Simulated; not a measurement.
# Cr2Sb2Li2, a composed functional: a self-consistent calculation at fixed positions

Program: an electronic-structure code (development build), plane waves with its own PAW datasets. The cell is a known structure type with other elements put in, at an estimated volume. It was generated, and needn't be a real material.

## Input

Lengths are in Å, energies in eV and positions fractional. Keys for the starting density, mixing and convergence are left out.

```yaml
crystal:
  lattice:
    - [4.338902, 0.0, 0.0]
    - [-2.169451, 3.757603, 0.0]
    - [0.0, 0.0, 7.984742]
  atoms:
    - { symbol: Cr, position: [0.0, 0.0, 0.0], spin: 3.0 }
    - { symbol: Cr, position: [0.0, 0.0, 0.5], spin: -3.0 }
    - { symbol: Sb, position: [0.6667, 0.3333, 0.25] }
    - { symbol: Sb, position: [0.3334, 0.6667, 0.75] }
    - { symbol: Li, position: [0.3333, 0.6667, 0.25] }
    - { symbol: Li, position: [0.6666, 0.3333, 0.75] }
kpoints:
  mp_grid: { grid: [5, 5, 3], shift: [0, 0, 0] }
magnetization:
  spin_polarized: true
scf:
  occupations: { method: cold, width: 0.1413 }
hamiltonian:
  pseudopotentials: { kind: paw }
  xc:
    exchange: hjs_pbesol
    correlation: pbesol
    exx: { coeff: 0.15, omega: 0.154 }
basis:
  ecutwfc: 420
```

## Result

- Free energy: -19958.9383 eV per cell, -3326.4897 eV per atom (its zero depends on the PAW datasets)
- Energy extrapolated to zero smearing: -19958.9354 eV per cell
- Valence electrons: 64
- k-points at the start of the run: 24
- Spin: collinear
- Total spin moment of the cell: about 8.0 μB

Electrons near each atom are the smooth valence density's integral over a sphere (radii in Å: Cr 1.40, Sb 1.40, Li 1.40). The spheres may overlap, only waves up to 11 Å⁻¹ are summed, and the values aren't ionic charges. The spin moments are the program's own, from other spheres that don't overlap.

| Atom | Electrons | Spin moment, μB |
|---|---|---|
| Cr 1 | 12.73 | 4.18 |
| Cr 2 | 12.73 | 4.18 |
| Sb 3 | 13.19 | -0.17 |
| Sb 4 | 13.19 | -0.17 |
| Li 5 | 3.04 | -0.04 |
| Li 6 | 3.04 | -0.04 |

Long-wave Fourier components of the smooth valence density, as its integral over the cell times exp(-iG·r), in electrons:

| h k l | d, Å | Re | Im |
|---|---|---|---|
| 0 0 2 | 3.992 | -4.35 | 0.00 |
| 0 1 0 | 3.758 | 8.65 | 0.00 |
| 1 0 0 | 3.758 | 8.64 | 0.00 |
| 1 -1 0 | 3.758 | 8.64 | 0.00 |
| 0 1 1 | 3.400 | -13.5 | 0.00 |
| 0 1 -1 | 3.400 | 13.5 | 0.00 |
| 1 0 1 | 3.400 | 13.5 | -0.01 |
| 1 0 -1 | 3.400 | -13.5 | 0.01 |
| 1 -1 1 | 3.400 | -13.5 | 0.01 |
| 1 -1 -1 | 3.400 | 13.5 | -0.01 |
| 0 1 2 | 2.736 | 27.5 | 0.00 |
| 0 1 -2 | 2.736 | 27.5 | 0.00 |
| 1 0 2 | 2.736 | 27.6 | 0.00 |
| 1 0 -2 | 2.736 | 27.6 | 0.00 |

This state isn't known to be the ground state.
